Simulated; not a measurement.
# Se4Cl4Hg6, r2SCAN: a self-consistent calculation at fixed positions

Program: an electronic-structure code (development build), plane waves with its own PAW datasets. The cell is a slab in vacuum. It was generated, and needn't be a real material.

## Input

Lengths are in Å, energies in eV and positions fractional. Keys for the starting density, mixing and convergence are left out.

```yaml
crystal:
  lattice:
    - [7.95225, 0.0, 0.0]
    - [-2.718234, -7.437605, 0.0]
    - [0.0, 0.0, 22.21526455]
  atoms:
    - { symbol: Se, position: [0.445752, 0.450508, 0.40241562] }
    - { symbol: Se, position: [0.895972, 0.9349, 0.38413631] }
    - { symbol: Se, position: [0.685939, 0.21187, 0.50721235] }
    - { symbol: Se, position: [0.203273, 0.637587, 0.53256055] }
    - { symbol: Cl, position: [0.719889, 0.738981, 0.54004443] }
    - { symbol: Cl, position: [0.437004, 0.955344, 0.3826198] }
    - { symbol: Cl, position: [0.944115, 0.43925, 0.38293962] }
    - { symbol: Cl, position: [0.199072, 0.152345, 0.5308082] }
    - { symbol: Hg, position: [0.861471, 0.136553, 0.60329841] }
    - { symbol: Hg, position: [0.005073, 0.76736, 0.46248122] }
    - { symbol: Hg, position: [0.070221, 0.780576, 0.6173802] }
    - { symbol: Hg, position: [0.515128, 0.338199, 0.59063096] }
    - { symbol: Hg, position: [0.154297, 0.22397, 0.40455497] }
    - { symbol: Hg, position: [0.484163, 0.920029, 0.51320282] }
kpoints:
  mp_grid: { grid: [3, 3, 1], shift: [0.5, 0.0, 0.0] }
magnetization:
  spin_polarized: false
scf:
  occupations: { method: gaussian, width: 0.0593 }
  lower_state_search: "off"
hamiltonian:
  pseudopotentials: { kind: paw }
  xc: r2scan
efield:
  axis: 3
  dipole_correction: true
basis:
  ecutwfc: 500
```

## Result

- Free energy: -109212.1252 eV per cell, -7800.8661 eV per atom (its zero depends on the PAW datasets)
- Energy extrapolated to zero smearing: -109212.1083 eV per cell
- Valence electrons: 212
- k-points at the start of the run: 5
- Spin: not polarised

Electrons near each atom are the smooth valence density's integral over a sphere (radii in Å: Se 1.40, Cl 1.28, Hg 1.40). The spheres may overlap, only waves up to 11 Å⁻¹ are summed, and the values aren't ionic charges.

| Atom | Electrons |
|---|---|
| Se 1 | 14.71 |
| Se 2 | 14.83 |
| Se 3 | 14.94 |
| Se 4 | 14.90 |
| Cl 5 | 6.17 |
| Cl 6 | 6.05 |
| Cl 7 | 6.08 |
| Cl 8 | 6.16 |
| Hg 9 | 18.44 |
| Hg 10 | 18.50 |
| Hg 11 | 18.47 |
| Hg 12 | 18.42 |
| Hg 13 | 18.61 |
| Hg 14 | 18.64 |

Long-wave Fourier components of the smooth valence density, as its integral over the cell times exp(-iG·r), in electrons:

| h k l | d, Å | Re | Im |
|---|---|---|---|
| 0 0 1 | 22.215 | -182 | -0.36 |
| 0 0 2 | 11.108 | 108 | -1.57 |
| 1 0 0 | 7.469 | 17.8 | -6.10 |
| 0 1 0 | 7.438 | 23.6 | -3.66 |
| 0 0 3 | 7.405 | -23.9 | 6.45 |
| 1 0 1 | 7.080 | -18.8 | 3.41 |
| 1 0 -1 | 7.080 | -3.32 | 7.82 |
| 0 1 1 | 7.053 | -23.4 | 2.65 |
| 0 1 -1 | 7.053 | -16.9 | -0.03 |
| 1 -1 0 | 6.503 | 2.39 | -13.0 |
| 1 -1 1 | 6.241 | 13.2 | -9.85 |
| 1 -1 -1 | 6.241 | -7.37 | 32.3 |
| 1 0 2 | 6.198 | 8.03 | 2.40 |
| 1 0 -2 | 6.198 | -18.0 | -10.7 |

This state isn't known to be the ground state.
